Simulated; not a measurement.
# Ru2Si2Ce, PBE: a self-consistent calculation at fixed positions

Program: an electronic-structure code (development build), plane waves with its own PAW datasets. The cell matches entry 1527725 of the Crystallography Open Database, at 0.971 times its volume per atom.

## Input

Lengths are in Å, energies in eV and positions fractional. Keys for the starting density, mixing and convergence are left out.

```yaml
crystal:
  lattice:
    - [-2.0720254, 2.0720254, 4.84908406]
    - [2.0720254, -2.0720254, 4.84908406]
    - [2.0720254, 2.0720254, -4.84908406]
  atoms:
    - { symbol: Ru, position: [0.75, 0.25, 0.5], spin: 2.0 }
    - { symbol: Ru, position: [0.25, 0.75, 0.5], spin: 2.0 }
    - { symbol: Si, position: [0.3684, 0.3684, 0.0] }
    - { symbol: Si, position: [0.6316, 0.6316, 0.0] }
    - { symbol: Ce, position: [0.0, 0.0, 0.0], spin: 1.0 }
kpoints:
  mp_grid: { grid: [5, 5, 6], shift: [0.5, 0.5, 0.0] }
magnetization:
  spin_polarized: true
scf:
  occupations: { method: fermi_dirac }
hamiltonian:
  pseudopotentials: { kind: paw }
  xc: pbe
basis:
  ecutwfc: 420
```

## Result

- Free energy: -19608.9640 eV per cell, -3921.7928 eV per atom (its zero depends on the PAW datasets)
- Energy extrapolated to zero smearing: -19608.8721 eV per cell
- Valence electrons: 52
- k-points at the start of the run: 48
- Spin: collinear
- Total spin moment of the cell: about 0.4 μB

Electrons near each atom are the smooth valence density's integral over a sphere (radii in Å: Ru 1.40, Si 1.40, Ce 1.40). The spheres may overlap, only waves up to 11 Å⁻¹ are summed, and the values aren't ionic charges. The spin moments are the program's own, from other spheres that don't overlap.

| Atom | Electrons | Spin moment, μB |
|---|---|---|
| Ru 1 | 15.52 | -0.01 |
| Ru 2 | 15.52 | -0.01 |
| Si 3 | 4.01 | 0.00 |
| Si 4 | 4.01 | 0.00 |
| Ce 5 | 9.34 | 0.38 |

Long-wave Fourier components of the smooth valence density, as its integral over the cell times exp(-iG·r), in electrons:

| h k l | d, Å | Re | Im |
|---|---|---|---|
| 1 1 -1 | 4.849 | -18.6 | 0.00 |
| 1 0 -1 | 3.811 | 3.92 | 0.00 |
| 0 1 0 | 3.811 | 3.92 | 0.00 |
| 0 1 -1 | 3.811 | 3.92 | 0.00 |
| 1 0 0 | 3.811 | 3.92 | 0.00 |
| 1 -1 0 | 2.930 | -12.6 | 0.00 |
| 0 0 1 | 2.930 | -12.6 | 0.00 |
| 2 1 -2 | 2.549 | 4.24 | 0.00 |
| 1 2 -2 | 2.549 | 4.24 | 0.00 |
| 1 2 -1 | 2.549 | 4.24 | 0.00 |
| 2 1 -1 | 2.549 | 4.24 | 0.00 |
| 1 1 -2 | 2.508 | 18.9 | 0.00 |
| 2 0 -1 | 2.508 | 19.0 | 0.00 |
| 0 2 -1 | 2.508 | 19.0 | 0.00 |

This state isn't known to be the ground state. An open f shell has many self-consistent states, and a run often ends in a higher one.
